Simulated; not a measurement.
# Li2Yb2F8, r2SCAN: a self-consistent calculation at fixed positions

Program: an electronic-structure code (development build), plane waves with its own PAW datasets. The cell is disordered. It was generated, and needn't be a real material.

## Input

Lengths are in Å, energies in eV and positions fractional. Keys for the starting density, mixing and convergence are left out.

```yaml
crystal:
  lattice:
    - [5.487799, -0.476479, -0.154283]
    - [-0.657279, 5.10008, -0.368152]
    - [0.027111, -0.706468, 5.391609]
  atoms:
    - { symbol: Li, position: [0.911059, 0.956144, 0.212088] }
    - { symbol: Li, position: [0.661022, 0.223292, 0.520934] }
    - { symbol: Yb, position: [0.088181, 0.682432, 0.74059] }
    - { symbol: Yb, position: [0.330745, 0.43335, 0.201706] }
    - { symbol: F, position: [0.55761, 0.749758, 0.938466] }
    - { symbol: F, position: [0.911389, 0.564726, 0.28878] }
    - { symbol: F, position: [0.604553, 0.870802, 0.679038] }
    - { symbol: F, position: [0.436497, 0.106582, 0.821663] }
    - { symbol: F, position: [0.578037, 0.066298, 0.095685] }
    - { symbol: F, position: [0.829924, 0.366797, 0.004252] }
    - { symbol: F, position: [0.197227, 0.123396, 0.583833] }
    - { symbol: F, position: [0.444051, 0.445426, 0.756062] }
kpoints:
  mp_grid: { grid: [4, 4, 4], shift: [0.0, 0.5, 0.0] }
magnetization:
  spin_polarized: false
scf:
  occupations: { method: methfessel_paxton, width: 0.0156 }
  lower_state_search: standard
hamiltonian:
  pseudopotentials: { kind: paw }
  xc: r2scan
basis:
  ecutwfc: 500
```

## Result

- Free energy: -34490.0775 eV per cell, -2874.1731 eV per atom (its zero depends on the PAW datasets)
- Energy extrapolated to zero smearing: -34490.0777 eV per cell
- Valence electrons: 110
- k-points at the start of the run: 32
- Spin: not polarised

Electrons near each atom are the smooth valence density's integral over a sphere (radii in Å: Li 1.40, Yb 1.40, F 0.96). The spheres may overlap, only waves up to 11 Å⁻¹ are summed, and the values aren't ionic charges.

| Atom | Electrons |
|---|---|
| Li 1 | 2.57 |
| Li 2 | 2.71 |
| Yb 3 | 21.92 |
| Yb 4 | 21.91 |
| F 5 | 6.76 |
| F 6 | 6.75 |
| F 7 | 6.77 |
| F 8 | 6.77 |
| F 9 | 6.75 |
| F 10 | 6.75 |
| F 11 | 6.70 |
| F 12 | 6.73 |

Long-wave Fourier components of the smooth valence density, as its integral over the cell times exp(-iG·r), in electrons:

| h k l | d, Å | Re | Im |
|---|---|---|---|
| 1 0 0 | 5.379 | -10.0 | -18.0 |
| 0 0 1 | 5.320 | 14.0 | 12.9 |
| 0 1 0 | 4.931 | -20.5 | 4.05 |
| 1 -1 0 | 4.106 | -6.04 | -1.71 |
| 0 1 -1 | 4.059 | 14.8 | -16.8 |
| 1 0 -1 | 3.893 | -15.3 | 1.04 |
| 1 0 1 | 3.681 | -9.35 | 9.70 |
| 1 -1 1 | 3.476 | 8.90 | -10.1 |
| 1 1 0 | 3.296 | -12.3 | 29.1 |
| 0 1 1 | 3.292 | -25.9 | 10.1 |
| 1 -1 -1 | 3.064 | -19.5 | 23.2 |
| 1 1 -1 | 3.047 | -2.28 | 2.60 |
| 2 0 0 | 2.689 | 9.53 | -0.50 |
| 0 0 2 | 2.660 | -30.5 | -14.9 |

This state isn't known to be the ground state.
